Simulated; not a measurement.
# Te4Ho2I4, PBE +U: a self-consistent calculation at fixed positions

Program: an electronic-structure code (development build), plane waves with its own PAW datasets. The cell is a known structure type with other elements put in, then strained and with its atoms displaced. It was generated, and needn't be a real material.

## Input

Lengths are in Å, energies in eV and positions fractional. Keys for the starting density, mixing and convergence are left out.

```yaml
crystal:
  lattice:
    - [7.787319, -0.056876, 0.017108]
    - [3.947007, -7.311881, 0.016237]
    - [2.840253, -0.013144, -7.318238]
  atoms:
    - { symbol: Te, position: [0.143528, 0.0418, 0.644772] }
    - { symbol: Te, position: [0.812628, 0.008492, 0.36919] }
    - { symbol: Ho, position: [0.1091, 0.740781, 0.016121] }
    - { symbol: Ho, position: [0.877382, 0.316762, 0.012613] }
    - { symbol: Te, position: [0.622763, 0.009466, 0.128089] }
    - { symbol: Te, position: [0.291306, 0.050352, 0.895083] }
    - { symbol: I, position: [0.431962, 0.569345, 0.235666] }
    - { symbol: I, position: [0.96126, 0.582718, 0.780545] }
    - { symbol: I, position: [0.541007, 0.454226, 0.709618] }
    - { symbol: I, position: [0.037122, 0.368234, 0.229534] }
kpoints:
  mp_grid: { grid: [3, 3, 3], shift: [0.5, 0.5, 0.0] }
magnetization:
  spin_polarized: false
scf:
  occupations: { method: fermi_dirac }
hamiltonian:
  pseudopotentials: { kind: paw }
  xc: pbe
  hubbard:
    projectors: all-electron-ortho-atomic
    sites: [{ species: I, l: p, u_eff: 4.82 }]
basis:
  ecutwfc: 420
```

## Result

- Free energy: -80606.1328 eV per cell, -8060.6133 eV per atom (its zero depends on the PAW datasets)
- Energy extrapolated to zero smearing: -80605.3965 eV per cell
- Valence electrons: 174
- k-points at the start of the run: 14
- Spin: not polarised

Electrons near each atom are the smooth valence density's integral over a sphere (radii in Å: Te 1.40, Ho 1.40, I 1.40). The spheres may overlap, only waves up to 11 Å⁻¹ are summed, and the values aren't ionic charges.

| Atom | Electrons |
|---|---|
| Te 1 | 13.98 |
| Te 2 | 13.94 |
| Ho 3 | 18.72 |
| Ho 4 | 19.00 |
| Te 5 | 13.95 |
| Te 6 | 14.10 |
| I 7 | 15.20 |
| I 8 | 15.24 |
| I 9 | 15.15 |
| I 10 | 15.27 |

Eigenvalues of the Hubbard occupation matrices (for one spin):

- I 7 5p: 0.87 0.92 0.95
- I 8 5p: 0.87 0.91 0.93
- I 9 5p: 0.91 0.93 0.97
- I 10 5p: 0.86 0.89 0.91

Long-wave Fourier components of the smooth valence density, as its integral over the cell times exp(-iG·r), in electrons:

| h k l | d, Å | Re | Im |
|---|---|---|---|
| 0 0 1 | 7.324 | 42.8 | -4.64 |
| 0 1 0 | 7.283 | -5.76 | -9.74 |
| 1 1 0 | 6.539 | 15.1 | -8.07 |
| 1 0 0 | 6.464 | 28.9 | -2.84 |
| 1 1 1 | 5.919 | 11.2 | -7.35 |
| 1 0 1 | 5.871 | 31.4 | -1.22 |
| 0 1 -1 | 5.170 | -4.21 | 5.47 |
| 0 1 1 | 5.159 | -9.66 | -2.01 |
| 1 1 -1 | 4.244 | -25.5 | -3.31 |
| 1 0 -1 | 4.221 | 0.97 | -9.03 |
| 1 2 0 | 4.064 | -51.0 | 15.1 |
| 1 -1 0 | 4.010 | -16.3 | -0.36 |
| 1 2 1 | 3.899 | 16.2 | 17.4 |
| 1 -1 1 | 3.858 | 16.4 | 2.33 |

This state isn't known to be the ground state.
